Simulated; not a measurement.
# ScGa2, r2SCAN: a self-consistent calculation at fixed positions

Program: an electronic-structure code (development build), plane waves with its own PAW datasets. The cell is a known structure type with other elements put in, at an estimated volume. It was generated, and needn't be a real material.

## Input

Lengths are in Å, energies in eV and positions fractional. Keys for the starting density, mixing and convergence are left out.

```yaml
crystal:
  lattice:
    - [1.866234, 3.232412, 0.0]
    - [-1.866234, 3.232412, 0.0]
    - [0.0, 0.0, 4.170884]
  atoms:
    - { symbol: Sc, position: [0.0, 0.0, 0.0] }
    - { symbol: Ga, position: [0.3333, 0.3334, 0.5] }
    - { symbol: Ga, position: [0.6666, 0.6667, 0.5] }
kpoints:
  mp_grid: { grid: [6, 6, 4], shift: [0.0, 0.0, 0.0] }
magnetization:
  spin_polarized: false
scf:
  occupations: { method: fermi_dirac, width: 0.0338 }
  lower_state_search: "off"
hamiltonian:
  pseudopotentials: { kind: paw }
  xc: r2scan
basis:
  ecutwfc: 500
```

## Result

- Free energy: -9721.8474 eV per cell, -3240.6158 eV per atom (its zero depends on the PAW datasets)
- Energy extrapolated to zero smearing: -9721.8440 eV per cell
- Valence electrons: 37
- k-points at the start of the run: 39
- Spin: not polarised

Electrons near each atom are the smooth valence density's integral over a sphere (radii in Å: Sc 1.40, Ga 1.40). The spheres may overlap, only waves up to 11 Å⁻¹ are summed, and the values aren't ionic charges.

| Atom | Electrons |
|---|---|
| Sc 1 | 9.49 |
| Ga 2 | 12.96 |
| Ga 3 | 12.96 |

Long-wave Fourier components of the smooth valence density, as the integral over the cell of the density times exp(-iG·r), in electrons:

| h k l | d, Å | Re | Im |
|---|---|---|---|
| 0 0 1 | 4.171 | -13.3 | 0.00 |
| 1 0 0 | 3.232 | -2.88 | 0.00 |
| 0 1 0 | 3.232 | -2.88 | 0.00 |
| 1 1 0 | 3.232 | -2.87 | 0.00 |
| 1 0 1 | 2.555 | 13.7 | 0.00 |
| 1 0 -1 | 2.555 | 13.7 | 0.00 |
| 0 1 1 | 2.555 | 13.7 | 0.00 |
| 0 1 -1 | 2.555 | 13.7 | 0.00 |
| 1 1 1 | 2.555 | 13.7 | 0.00 |
| 1 1 -1 | 2.555 | 13.7 | 0.00 |
| 0 0 2 | 2.085 | 18.6 | 0.00 |
| 1 -1 0 | 1.866 | 16.6 | 0.01 |
| 2 1 0 | 1.866 | 16.6 | 0.00 |
| 1 2 0 | 1.866 | 16.6 | 0.00 |

This state isn't known to be the ground state.
